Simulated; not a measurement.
# SiNi4O8, PBE +U: a self-consistent calculation at fixed positions

Program: an electronic-structure code (development build), plane waves with its own PAW datasets. The cell is a known structure type with other elements put in, at an estimated volume. It was generated, and needn't be a real material.

## Input

Lengths are in Å, energies in eV and positions fractional. Keys for the starting density, mixing and convergence are left out.

```yaml
crystal:
  lattice:
    - [0.0, 2.7729476, 0.0]
    - [5.61464101, -1.3864733, 0.0]
    - [-0.62451771, 1.3864733, -7.11077739]
  atoms:
    - { symbol: Si, position: [0.0, 0.0, 0.0] }
    - { symbol: Ni, position: [0.7576, 0.1556, 0.6404] }
    - { symbol: Ni, position: [0.2424, 0.8444, 0.3596] }
    - { symbol: Ni, position: [0.4621, 0.6433, 0.7191] }
    - { symbol: Ni, position: [0.5379, 0.3567, 0.2809] }
    - { symbol: O, position: [0.1627, 0.1071, 0.7817] }
    - { symbol: O, position: [0.8373, 0.8929, 0.2183] }
    - { symbol: O, position: [0.6446, 0.8274, 0.5382] }
    - { symbol: O, position: [0.3554, 0.1726, 0.4618] }
    - { symbol: O, position: [0.4403, 0.8068, 0.9262] }
    - { symbol: O, position: [0.5597, 0.1932, 0.0738] }
    - { symbol: O, position: [0.8912, 0.476, 0.6936] }
    - { symbol: O, position: [0.1088, 0.524, 0.3064] }
kpoints:
  mp_grid: { grid: [7, 3, 3], shift: [0.0, 0.0, 0.0] }
magnetization:
  spin_polarized: true
scf:
  occupations: { method: fermi_dirac }
hamiltonian:
  pseudopotentials: { kind: paw }
  xc: pbe
  hubbard:
    projectors: all-electron-ortho-atomic
    sites: [{ species: Ni, l: d, u: 4.45, j: 0.55 }]
basis:
  ecutwfc: 420
```

## Result

- Free energy: -28516.8452 eV per cell, -2193.6035 eV per atom (its zero depends on the PAW datasets)
- Energy extrapolated to zero smearing: -28516.7731 eV per cell
- Valence electrons: 124
- k-points at the start of the run: 32
- Spin: collinear
- Total spin moment of the cell: about 3.0 μB

Electrons near each atom are the smooth valence density's integral over a sphere (radii in Å: Si 1.40, Ni 1.38, O 0.95). The spheres may overlap, only waves up to 11 Å⁻¹ are summed, and the values aren't ionic charges. The spin moments are the program's own, from other spheres that don't overlap.

| Atom | Electrons | Spin moment, μB |
|---|---|---|
| Si 1 | 6.55 | 0.00 |
| Ni 2 | 19.72 | -0.78 |
| Ni 3 | 19.72 | -0.78 |
| Ni 4 | 20.31 | 1.46 |
| Ni 5 | 20.31 | 1.46 |
| O 6 | 5.97 | 0.04 |
| O 7 | 5.97 | 0.04 |
| O 8 | 5.84 | 0.16 |
| O 9 | 5.84 | 0.16 |
| O 10 | 5.98 | 0.14 |
| O 11 | 5.98 | 0.14 |
| O 12 | 5.95 | 0.24 |
| O 13 | 5.95 | 0.24 |

Long-wave Fourier components of the smooth valence density, as its integral over the cell times exp(-iG·r), in electrons:

| h k l | d, Å | Re | Im |
|---|---|---|---|
| 0 0 1 | 7.111 | -27.4 | 0.00 |
| 0 1 0 | 5.593 | 7.32 | 0.00 |
| 0 1 -1 | 4.596 | 1.18 | 0.00 |
| 0 1 1 | 4.220 | -4.15 | 0.00 |
| 0 0 2 | 3.555 | -32.6 | 0.00 |
| 0 1 -2 | 3.127 | 35.6 | 0.00 |
| 0 1 2 | 2.888 | 3.44 | 0.00 |
| 0 2 0 | 2.797 | -16.1 | 0.00 |
| 0 2 -1 | 2.684 | -39.6 | 0.00 |
| 1 0 0 | 2.655 | -24.7 | 0.00 |
| 1 -1 1 | 2.655 | -24.7 | 0.00 |
| 1 0 1 | 2.634 | -10.6 | 0.00 |
| 1 -1 0 | 2.634 | -10.6 | 0.00 |
| 0 2 1 | 2.528 | 46.5 | 0.00 |

This state isn't known to be the ground state.
